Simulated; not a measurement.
# Cu2Ge2Ce2, PBE +U: a self-consistent calculation at fixed positions

Program: an electronic-structure code (development build), plane waves with its own PAW datasets. The cell is a known structure type with other elements put in, at an estimated volume. It was generated, and needn't be a real material.

## Input

Lengths are in Å, energies in eV and positions fractional. Keys for the starting density, mixing and convergence are left out.

```yaml
crystal:
  lattice:
    - [4.19386218, 0.0, 0.0]
    - [0.0, 4.19386218, 0.0]
    - [0.0, 0.0, 6.90428295]
  atoms:
    - { symbol: Cu, position: [0.0, 0.0, 0.0], spin: 1.0 }
    - { symbol: Cu, position: [0.5, 0.5, 0.0], spin: 1.0 }
    - { symbol: Ge, position: [0.0, 0.5, 0.83] }
    - { symbol: Ge, position: [0.5, 0.0, 0.17] }
    - { symbol: Ce, position: [0.0, 0.5, 0.33], spin: 1.0 }
    - { symbol: Ce, position: [0.5, 0.0, 0.67], spin: 1.0 }
kpoints:
  mp_grid: { grid: [4, 4, 3], shift: [0.0, 0.0, 0.5] }
magnetization:
  spin_polarized: true
scf:
  occupations: { method: fermi_dirac }
hamiltonian:
  pseudopotentials: { kind: paw }
  xc: pbe
  hubbard:
    projectors: atomic
    sites:
      - { species: Ce, l: f, u_eff: 6.4 }
      - { species: Cu, l: d, u_eff: 5.61 }
basis:
  ecutwfc: 420
```

## Result

- Free energy: -34991.8770 eV per cell, -5831.9795 eV per atom (its zero depends on the PAW datasets)
- Energy extrapolated to zero smearing: -34991.8339 eV per cell
- Valence electrons: 90
- k-points at the start of the run: 26 (the crystal's symmetry wasn't imposed)
- Spin: collinear
- Total spin moment of the cell: about 3.0 μB

Electrons near each atom are the smooth valence density's integral over a sphere (radii in Å: Cu 1.40, Ge 1.40, Ce 1.40). The spheres may overlap, only waves up to 11 Å⁻¹ are summed, and the values aren't ionic charges. The spin moments are the program's own, from other spheres that don't overlap.

| Atom | Electrons | Spin moment, μB |
|---|---|---|
| Cu 1 | 18.97 | 0.00 |
| Cu 2 | 18.97 | 0.00 |
| Ge 3 | 13.27 | -0.01 |
| Ge 4 | 13.27 | -0.01 |
| Ce 5 | 9.37 | 1.15 |
| Ce 6 | 9.37 | 1.15 |

Long-wave Fourier components of the smooth valence density, as its integral over the cell times exp(-iG·r), in electrons:

| h k l | d, Å | Re | Im |
|---|---|---|---|
| 0 0 1 | 6.904 | 39.0 | 0.00 |
| 0 1 1 | 3.584 | 0.00 | -8.30 |
| 0 1 -1 | 3.584 | 0.00 | 8.30 |
| 1 0 1 | 3.584 | 0.00 | 8.30 |
| 1 0 -1 | 3.584 | 0.00 | -8.30 |
| 0 0 2 | 3.452 | 13.4 | 0.00 |
| 1 1 0 | 2.966 | 0.91 | 0.00 |
| 1 -1 0 | 2.966 | 0.91 | 0.00 |
| 1 1 1 | 2.725 | 22.8 | 0.00 |
| 1 1 -1 | 2.725 | 22.8 | 0.00 |
| 1 -1 1 | 2.725 | 22.8 | 0.00 |
| 1 -1 -1 | 2.725 | 22.8 | 0.00 |
| 0 1 2 | 2.665 | 0.00 | -21.3 |
| 0 1 -2 | 2.665 | 0.00 | 21.3 |

This state isn't known to be the ground state. An open f shell has many self-consistent states, and a run often ends in a higher one.
